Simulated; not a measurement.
# AuOK3, PBE: a self-consistent calculation at fixed positions

Program: an electronic-structure code (development build), plane waves with its own PAW datasets. The cell is strained, with displaced atoms. It was generated, and needn't be a real material.

## Input

Lengths are in Å, energies in eV and positions fractional. Keys for the starting density, mixing and convergence are left out.

```yaml
crystal:
  lattice:
    - [5.308801, -0.028734, -0.387164]
    - [-0.028734, 5.28087, 0.060922]
    - [-0.387164, 0.060922, 5.150387]
  atoms:
    - { symbol: Au, position: [0.014974, 0.020196, 0.019807] }
    - { symbol: O, position: [0.479368, 0.476806, 0.493607] }
    - { symbol: K, position: [0.486339, 0.478549, 0.999877] }
    - { symbol: K, position: [0.014687, 0.513274, 0.513606] }
    - { symbol: K, position: [0.470377, 0.012821, 0.482756] }
kpoints:
  mp_grid: { grid: [4, 4, 4], shift: [0.0, 0.5, 0.5] }
magnetization:
  spin_polarized: false
scf:
  occupations: { method: methfessel_paxton, width: 0.0169 }
  lower_state_search: "off"
hamiltonian:
  pseudopotentials: { kind: paw }
  xc: pbe
basis:
  ecutwfc: 420
```

## Result

- Free energy: -18331.1151 eV per cell, -3666.2230 eV per atom (its zero depends on the PAW datasets)
- Energy extrapolated to zero smearing: -18331.1151 eV per cell
- Valence electrons: 52
- k-points at the start of the run: 32
- Spin: not polarised

Electrons near each atom are the smooth valence density's integral over a sphere (radii in Å: Au 1.40, O 0.95, K 1.40). The spheres may overlap, only waves up to 11 Å⁻¹ are summed, and the values aren't ionic charges.

| Atom | Electrons |
|---|---|
| Au 1 | 17.77 |
| O 2 | 5.54 |
| K 3 | 7.89 |
| K 4 | 7.89 |
| K 5 | 7.91 |

Long-wave Fourier components of the smooth valence density, as the integral over the cell of the density times exp(-iG·r), in electrons:

| h k l | d, Å | Re | Im |
|---|---|---|---|
| 0 1 0 | 5.280 | 3.16 | -3.85 |
| 1 0 0 | 5.265 | 3.25 | -4.88 |
| 0 0 1 | 5.108 | 3.05 | -2.39 |
| 1 0 -1 | 3.969 | 13.7 | 0.90 |
| 1 -1 0 | 3.744 | 13.5 | -1.46 |
| 1 1 0 | 3.713 | 12.6 | 0.09 |
| 0 1 1 | 3.712 | 12.7 | -4.47 |
| 0 1 -1 | 3.631 | 13.1 | 0.83 |
| 1 0 1 | 3.423 | 12.0 | 0.13 |
| 1 -1 -1 | 3.209 | 23.5 | 3.21 |
| 1 1 -1 | 3.138 | 23.2 | -1.60 |
| 1 1 1 | 2.885 | 20.7 | -4.37 |
| 1 -1 1 | 2.860 | 21.0 | -0.06 |
| 0 2 0 | 2.640 | 27.1 | -1.65 |

This state isn't known to be the ground state.
